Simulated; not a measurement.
# Se15Cr10STl2, r2SCAN +U: a self-consistent calculation at fixed positions

Program: an electronic-structure code (development build), plane waves with its own PAW datasets. The cell is a crystal's, with a point defect. It was generated, and needn't be a real material.

## Input

Lengths are in Å, energies in eV and positions fractional. Keys for the starting density, mixing and convergence are left out.

```yaml
crystal:
  lattice:
    - [0.047055, 7.224428, 0.043991]
    - [9.15362, -1.744905, -0.107587]
    - [2.337248, 3.574137, -9.059748]
  atoms:
    - { symbol: Se, position: [0.119618, 0.82387, 0.665349], spin: 0.0 }
    - { symbol: Se, position: [0.664834, 0.86969, 0.633292], spin: 0.0 }
    - { symbol: Se, position: [0.378814, 0.161739, 0.35029], spin: 0.0 }
    - { symbol: Se, position: [0.861607, 0.145467, 0.330305], spin: 0.0 }
    - { symbol: Cr, position: [0.453886, 0.582266, 0.841137], spin: 3.0 }
    - { symbol: Cr, position: [0.975213, 0.594656, 0.822002], spin: 3.0 }
    - { symbol: Cr, position: [0.021099, 0.39437, 0.1611], spin: 3.0 }
    - { symbol: Cr, position: [0.548381, 0.378939, 0.174553], spin: 3.0 }
    - { symbol: Se, position: [0.329686, 0.334872, 0.012188], spin: 0.0 }
    - { symbol: Se, position: [0.823675, 0.353852, 0.9959], spin: 0.0 }
    - { symbol: Se, position: [0.120203, 0.689155, 0.005236], spin: 0.0 }
    - { symbol: S, position: [0.671752, 0.67028, 0.01494], spin: 0.0 }
    - { symbol: Cr, position: [0.284624, 0.30843, 0.531162], spin: 3.0 }
    - { symbol: Cr, position: [0.830007, 0.301621, 0.522304], spin: 3.0 }
    - { symbol: Cr, position: [0.142659, 0.684084, 0.479217], spin: 3.0 }
    - { symbol: Cr, position: [0.6702, 0.662322, 0.51181], spin: 3.0 }
    - { symbol: Se, position: [0.450012, 0.170817, 0.683352], spin: 0.0 }
    - { symbol: Se, position: [0.935705, 0.159529, 0.68955], spin: 0.0 }
    - { symbol: Se, position: [0.042821, 0.836603, 0.332724], spin: 0.0 }
    - { symbol: Se, position: [0.57407, 0.827501, 0.289428], spin: 0.0 }
    - { symbol: Se, position: [0.304192, 0.536917, 0.658989], spin: 0.0 }
    - { symbol: Se, position: [0.777415, 0.487053, 0.66732], spin: 0.0 }
    - { symbol: Se, position: [0.198799, 0.482471, 0.346326], spin: 0.0 }
    - { symbol: Se, position: [0.665047, 0.476935, 0.337717], spin: 0.0 }
    - { symbol: Cr, position: [0.001951, 0.014892, 0.496836], spin: 3.0 }
    - { symbol: Cr, position: [0.48705, 0.979295, 0.498433], spin: 3.0 }
    - { symbol: Tl, position: [0.005775, 0.008259, 0.000609], spin: 0.0 }
    - { symbol: Tl, position: [0.487955, 0.014957, 0.986821], spin: 0.0 }
kpoints:
  mp_grid: { grid: [3, 2, 2], shift: [0.0, 0.5, 0.0] }
magnetization:
  spin_polarized: true
scf:
  occupations: { method: fermi_dirac }
hamiltonian:
  pseudopotentials: { kind: paw }
  xc: r2scan
  hubbard:
    projectors: all-electron-ortho-atomic
    sites: [{ species: Cr, l: d, u: 1.91, j: 0.95 }]
basis:
  ecutwfc: 500
```

## Result

- Free energy: -139835.6554 eV per cell, -4994.1306 eV per atom (its zero depends on the PAW datasets)
- Energy extrapolated to zero smearing: -139835.6137 eV per cell
- Valence electrons: 412
- k-points at the start of the run: 6
- Spin: collinear

Electrons near each atom are the smooth valence density's integral over a sphere (radii in Å: Se 1.40, Cr 1.40, S 1.32, Tl 1.40). The spheres may overlap, only waves up to 11 Å⁻¹ are summed, and the values aren't ionic charges. The spin moments are the program's own, from other spheres that don't overlap.

| Atom | Electrons | Spin moment, μB |
|---|---|---|
| Se 1 | 15.35 | -0.03 |
| Se 2 | 15.31 | -0.02 |
| Se 3 | 15.41 | -0.05 |
| Se 4 | 15.21 | -0.06 |
| Cr 5 | 12.94 | 3.08 |
| Cr 6 | 13.39 | 2.63 |
| Cr 7 | 13.07 | 2.87 |
| Cr 8 | 13.53 | 2.51 |
| Se 9 | 15.17 | -0.11 |
| Se 10 | 15.30 | -0.07 |
| Se 11 | 14.95 | -0.19 |
| S 12 | 5.14 | -0.21 |
| Cr 13 | 13.22 | 2.77 |
| Cr 14 | 13.24 | 2.72 |
| Cr 15 | 13.29 | 2.62 |
| Cr 16 | 13.19 | -2.55 |
| Se 17 | 15.06 | -0.07 |
| Se 18 | 15.23 | -0.03 |
| Se 19 | 15.20 | -0.02 |
| Se 20 | 14.91 | -0.08 |
| Se 21 | 15.27 | -0.05 |
| Se 22 | 15.22 | -0.06 |
| Se 23 | 15.16 | -0.05 |
| Se 24 | 15.17 | -0.06 |
| Cr 25 | 13.37 | -2.42 |
| Cr 26 | 13.17 | 2.72 |
| Tl 27 | 11.12 | -0.01 |
| Tl 28 | 11.11 | 0.00 |

Long-wave Fourier components of the smooth valence density, as its integral over the cell times exp(-iG·r), in electrons:

| h k l | d, Å | Re | Im |
|---|---|---|---|
| 0 0 1 | 9.056 | -67.7 | 1.81 |
| 0 1 0 | 8.857 | -34.0 | -13.8 |
| 0 1 1 | 7.347 | -45.6 | -11.2 |
| 1 0 1 | 6.701 | 5.41 | -2.57 |
| 1 0 0 | 6.523 | 11.2 | -0.38 |
| 1 -1 0 | 6.067 | -6.82 | -7.91 |
| 0 1 -1 | 5.648 | -8.12 | -5.28 |
| 1 -1 1 | 5.560 | -10.4 | -15.2 |
| 1 1 1 | 5.151 | -0.07 | 5.73 |
| 1 1 0 | 4.697 | 9.65 | 16.9 |
| 1 0 2 | 4.692 | 20.3 | -11.8 |
| 1 -1 -1 | 4.644 | -13.0 | -3.51 |
| 0 1 2 | 4.532 | -3.28 | -1.54 |
| 0 0 2 | 4.528 | 27.0 | -8.65 |

This state isn't known to be the ground state.
